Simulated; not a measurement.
# Os2Tb3Zn2P4, r2SCAN: a self-consistent calculation at fixed positions

Program: an electronic-structure code (development build), plane waves with its own PAW datasets. The cell is a known structure type with other elements put in, at an estimated volume. It was generated, and needn't be a real material.

## Input

Lengths are in Å, energies in eV and positions fractional. Keys for the starting density, mixing and convergence are left out.

```yaml
crystal:
  lattice:
    - [4.061267, 0.0, 0.0]
    - [-2.030634, 3.517165, 0.0]
    - [0.0, 0.0, 14.884789]
  atoms:
    - { symbol: Os, position: [0.3333, 0.6667, 0.1364] }
    - { symbol: Os, position: [0.6667, 0.3333, 0.8636] }
    - { symbol: Tb, position: [0.0, 0.0, 0.0] }
    - { symbol: Zn, position: [0.3333, 0.6667, 0.5596] }
    - { symbol: Zn, position: [0.6667, 0.3333, 0.4404] }
    - { symbol: Tb, position: [0.0, 0.0, 0.2729] }
    - { symbol: Tb, position: [0.0, 0.0, 0.7271] }
    - { symbol: P, position: [0.3333, 0.6667, 0.8641] }
    - { symbol: P, position: [0.6667, 0.3333, 0.1359] }
    - { symbol: P, position: [0.3333, 0.6667, 0.394] }
    - { symbol: P, position: [0.6667, 0.3333, 0.606] }
kpoints:
  mp_grid: { grid: [5, 5, 2], shift: [0.0, 0.0, 0.5] }
magnetization:
  spin_polarized: false
scf:
  occupations: { method: fermi_dirac }
  lower_state_search: standard
hamiltonian:
  pseudopotentials: { kind: paw }
  xc: r2scan
basis:
  ecutwfc: 500
```

## Result

- Free energy: -62346.3213 eV per cell, -5667.8474 eV per atom (its zero depends on the PAW datasets)
- Energy extrapolated to zero smearing: -62346.1134 eV per cell
- Valence electrons: 133
- k-points at the start of the run: 25 (the crystal's symmetry wasn't imposed)
- Spin: not polarised

Electrons near each atom are the smooth valence density's integral over a sphere (radii in Å: Os 1.40, Tb 1.40, Zn 1.40, P 1.39). The spheres may overlap, only waves up to 11 Å⁻¹ are summed, and the values aren't ionic charges.

| Atom | Electrons |
|---|---|
| Os 1 | 15.14 |
| Os 2 | 15.14 |
| Tb 3 | 16.81 |
| Zn 4 | 11.41 |
| Zn 5 | 11.41 |
| Tb 6 | 16.80 |
| Tb 7 | 16.80 |
| P 8 | 5.10 |
| P 9 | 5.10 |
| P 10 | 4.70 |
| P 11 | 4.70 |

Long-wave Fourier components of the smooth valence density, as its integral over the cell times exp(-iG·r), in electrons:

| h k l | d, Å | Re | Im |
|---|---|---|---|
| 0 0 1 | 14.885 | 10.5 | 0.00 |
| 0 0 2 | 7.442 | -2.67 | 0.00 |
| 0 0 3 | 4.962 | -5.48 | 0.00 |
| 0 0 4 | 3.721 | 6.48 | 0.00 |
| 0 1 0 | 3.517 | 14.3 | 0.00 |
| 1 -1 0 | 3.517 | 14.2 | 0.00 |
| 1 0 0 | 3.517 | 14.3 | 0.00 |
| 0 1 1 | 3.423 | 18.6 | 0.00 |
| 0 1 -1 | 3.423 | 3.53 | 0.00 |
| 1 -1 1 | 3.423 | 18.6 | 0.00 |
| 1 -1 -1 | 3.423 | 3.54 | 0.00 |
| 1 0 1 | 3.423 | 3.53 | 0.00 |
| 1 0 -1 | 3.423 | 18.6 | 0.00 |
| 0 1 2 | 3.180 | 3.64 | 0.00 |

This state isn't known to be the ground state.
